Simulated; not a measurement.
# Se2Ge2Sr2, PBE: a self-consistent calculation at fixed positions

Program: an electronic-structure code (development build), plane waves with its own PAW datasets. The cell is a known structure type with other elements put in, then strained and with its atoms displaced. It was generated, and needn't be a real material.

## Input

Lengths are in Å, energies in eV and positions fractional. Keys for the starting density, mixing and convergence are left out.

```yaml
crystal:
  lattice:
    - [3.964636, -0.043464, -0.054765]
    - [-0.043464, 3.925516, 0.008457]
    - [-0.1217, 0.018792, 8.956954]
  atoms:
    - { symbol: Se, position: [0.012953, 0.566092, 0.624753] }
    - { symbol: Se, position: [0.514539, 0.03491, 0.392513] }
    - { symbol: Ge, position: [0.040732, 0.989607, 0.98856] }
    - { symbol: Ge, position: [0.533733, 0.44651, 0.005911] }
    - { symbol: Sr, position: [0.030839, 0.461684, 0.275918] }
    - { symbol: Sr, position: [0.506852, 0.014446, 0.76235] }
kpoints:
  mp_grid: { grid: [5, 5, 2], shift: [0.5, 0.5, 0.5] }
magnetization:
  spin_polarized: false
scf:
  occupations: { method: gaussian, width: 0.0642 }
  lower_state_search: "off"
hamiltonian:
  pseudopotentials: { kind: paw }
  xc: pbe
basis:
  ecutwfc: 420
```

## Result

- Free energy: -26618.9040 eV per cell, -4436.4840 eV per atom (its zero depends on the PAW datasets)
- Energy extrapolated to zero smearing: -26618.8932 eV per cell
- Valence electrons: 80
- k-points at the start of the run: 25
- Spin: not polarised

Electrons near each atom are the smooth valence density's integral over a sphere (radii in Å: Se 1.40, Ge 1.40, Sr 1.40). The spheres may overlap, only waves up to 11 Å⁻¹ are summed, and the values aren't ionic charges.

| Atom | Electrons |
|---|---|
| Se 1 | 14.93 |
| Se 2 | 15.01 |
| Ge 3 | 12.86 |
| Ge 4 | 12.87 |
| Sr 5 | 8.22 |
| Sr 6 | 8.28 |

Long-wave Fourier components of the smooth valence density, as its integral over the cell times exp(-iG·r), in electrons:

| h k l | d, Å | Re | Im |
|---|---|---|---|
| 0 0 1 | 8.954 | 3.01 | 1.80 |
| 0 0 2 | 4.477 | 12.9 | 3.73 |
| 1 0 0 | 3.963 | -0.28 | -1.27 |
| 0 1 0 | 3.925 | 1.56 | -2.61 |
| 1 0 -1 | 3.661 | -0.98 | -6.59 |
| 0 1 1 | 3.600 | -5.62 | -7.16 |
| 0 1 -1 | 3.590 | 6.62 | -0.91 |
| 1 0 1 | 3.588 | -0.24 | 5.81 |
| 1 0 -2 | 3.009 | -1.17 | 19.2 |
| 0 0 3 | 2.985 | 32.6 | -1.45 |
| 0 1 2 | 2.957 | 9.22 | 19.9 |
| 0 1 -2 | 2.946 | -4.36 | -23.1 |
| 1 0 2 | 2.928 | -3.29 | -17.9 |
| 1 -1 0 | 2.820 | -11.7 | -10.9 |

This state isn't known to be the ground state.
